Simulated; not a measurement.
# I2O2Cl2, CAM-B3LYP: a self-consistent calculation at fixed positions

Program: an electronic-structure code (development build), plane waves with its own PAW datasets. The cell is a known structure type with other elements put in, at an estimated volume. It was generated, and needn't be a real material.

## Input

Lengths are in Å, energies in eV and positions fractional. Keys for the starting density, mixing and convergence are left out.

```yaml
crystal:
  lattice:
    - [3.962505, 0.0, 0.0]
    - [0.0, 3.533862, 0.0]
    - [0.0, 0.0, 8.46424]
  atoms:
    - { symbol: I, position: [0.0, 0.5, 0.113] }
    - { symbol: I, position: [0.5, 0.0, 0.887] }
    - { symbol: O, position: [0.0, 0.0, 0.98] }
    - { symbol: O, position: [0.5, 0.5, 0.02] }
    - { symbol: Cl, position: [0.0, 0.0, 0.336] }
    - { symbol: Cl, position: [0.5, 0.5, 0.664] }
kpoints:
  mp_grid: { grid: [3, 3, 1], shift: [0, 0, 0] }
magnetization:
  spin_polarized: false
scf:
  occupations: { method: methfessel_paxton, width: 0.0925 }
hamiltonian:
  pseudopotentials: { kind: paw }
  xc: cam_b3lyp
basis:
  ecutwfc: 420
```

## Result

The hybrid ran on the mesh above. Its free energy and density were then corrected to a 5×5×2 mesh, by adding the change that a BLYP run showed between the two meshes.

- Free energy: -18364.4633 eV per cell, -3060.7439 eV per atom (its zero depends on the PAW datasets)
- Valence electrons: 60
- k-points at the start of the run: 4
- Spin: not polarised

Electrons near each atom are the smooth valence density's integral over a sphere (radii in Å: I 1.40, O 0.95, Cl 1.28). The spheres may overlap, only waves up to 11 Å⁻¹ are summed, and the values aren't ionic charges.

| Atom | Electrons |
|---|---|
| I 1 | 15.30 |
| I 2 | 15.30 |
| O 3 | 5.84 |
| O 4 | 5.84 |
| Cl 5 | 6.24 |
| Cl 6 | 6.24 |

Long-wave Fourier components of the smooth valence density, as its integral over the cell times exp(-iG·r), in electrons:

| h k l | d, Å | Re | Im |
|---|---|---|---|
| 0 0 1 | 8.464 | 28.3 | 0.00 |
| 0 0 2 | 4.232 | 9.01 | 0.00 |
| 1 0 1 | 3.589 | 0.00 | -21.0 |
| 1 0 -1 | 3.589 | 0.00 | 21.0 |
| 0 1 1 | 3.261 | 0.00 | 8.36 |
| 0 1 -1 | 3.261 | 0.00 | -8.36 |
| 1 0 2 | 2.893 | 0.00 | -11.1 |
| 1 0 -2 | 2.893 | 0.00 | 11.1 |
| 0 0 3 | 2.821 | 4.36 | 0.00 |
| 0 1 2 | 2.713 | 0.00 | 25.5 |
| 0 1 -2 | 2.713 | 0.00 | -25.5 |
| 1 1 0 | 2.637 | -4.09 | 0.00 |
| 1 -1 0 | 2.637 | -4.09 | 0.00 |
| 1 1 1 | 2.518 | -7.80 | 0.00 |

This state isn't known to be the ground state.
